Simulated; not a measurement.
# O4Cs4Cu4, PBE +U: a self-consistent calculation at fixed positions

Program: an electronic-structure code (development build), plane waves with its own PAW datasets. The cell matches entry 1536681 of the Crystallography Open Database, at 0.969 times its volume per atom. It carries a charge of -1 e.

## Input

Lengths are in Å, energies in eV and positions fractional. Keys for the starting density, mixing and convergence are left out.

```yaml
crystal:
  lattice:
    - [-5.03356404, 0.0, 0.0]
    - [0.0, -5.06622381, 2.91909106]
    - [0.0, 10.13244763, 5.83818212]
  atoms:
    - { symbol: O, position: [0.75, 0.1337, 0.43395] }
    - { symbol: O, position: [0.75, 0.1337, 0.93395] }
    - { symbol: O, position: [0.25, 0.8679, 0.06685] }
    - { symbol: O, position: [0.25, 0.8679, 0.56685] }
    - { symbol: Cs, position: [0.75, 0.6725, 0.16375] }
    - { symbol: Cs, position: [0.75, 0.6725, 0.66375] }
    - { symbol: Cs, position: [0.25, 0.3275, 0.33625] }
    - { symbol: Cs, position: [0.25, 0.3275, 0.83625] }
    - { symbol: Cu, position: [0.0, 0.0062, 0.0031] }
    - { symbol: Cu, position: [0.0, 0.0062, 0.5031] }
    - { symbol: Cu, position: [0.5, 0.0062, 0.0031] }
    - { symbol: Cu, position: [0.5, 0.0062, 0.5031] }
kpoints:
  mp_grid: { grid: [4, 4, 2], shift: [0.5, 0.0, 0.5] }
magnetization:
  spin_polarized: true
scf:
  occupations: { method: methfessel_paxton, width: 0.0433 }
hamiltonian:
  pseudopotentials: { kind: paw }
  xc: pbe
  hubbard:
    projectors: all-electron-ortho-atomic
    sites: [{ species: Cu, l: d, u_eff: 2.47 }]
total_charge: -1
basis:
  ecutwfc: 420
```

## Result

- Free energy: -51445.1527 eV per cell, -4287.0961 eV per atom (its zero depends on the PAW datasets)
- Energy extrapolated to zero smearing: -51445.1525 eV per cell
- Valence electrons: 137
- k-points at the start of the run: 8
- Spin: collinear, with every site's spin moment under 0.01 μB

Electrons near each atom are the smooth valence density's integral over a sphere (radii in Å: O 0.95, Cs 1.40, Cu 1.40). The spheres may overlap, only waves up to 11 Å⁻¹ are summed, and the values aren't ionic charges.

| Atom | Electrons |
|---|---|
| O 1 | 5.65 |
| O 2 | 5.65 |
| O 3 | 5.65 |
| O 4 | 5.65 |
| Cs 5 | 6.72 |
| Cs 6 | 6.72 |
| Cs 7 | 6.72 |
| Cs 8 | 6.72 |
| Cu 9 | 19.17 |
| Cu 10 | 19.17 |
| Cu 11 | 19.17 |
| Cu 12 | 19.17 |

Long-wave Fourier components of the smooth valence density, as the integral over the cell of the density times exp(-iG·r), in electrons:

| h k l | d, Å | Re | Im |
|---|---|---|---|
| 0 1 -2 | 5.066 | 52.9 | 0.00 |
| 0 0 2 | 5.059 | 72.5 | -2.76 |
| 0 1 0 | 5.059 | 72.4 | -2.76 |
| 1 1 -2 | 3.571 | 33.2 | 0.00 |
| 1 -1 2 | 3.571 | -33.2 | 0.00 |
| 1 0 2 | 3.568 | -0.51 | 0.06 |
| 1 0 -2 | 3.568 | 0.51 | 0.06 |
| 1 1 0 | 3.568 | 0.47 | -0.06 |
| 1 -1 0 | 3.568 | -0.47 | -0.06 |
| 0 1 -4 | 2.924 | 54.3 | 2.18 |
| 0 2 -2 | 2.924 | 54.3 | -2.18 |
| 0 1 2 | 2.919 | 86.0 | -4.65 |
| 0 2 -4 | 2.533 | 35.1 | 0.00 |
| 0 0 4 | 2.529 | 47.1 | -4.13 |

This state isn't known to be the ground state.
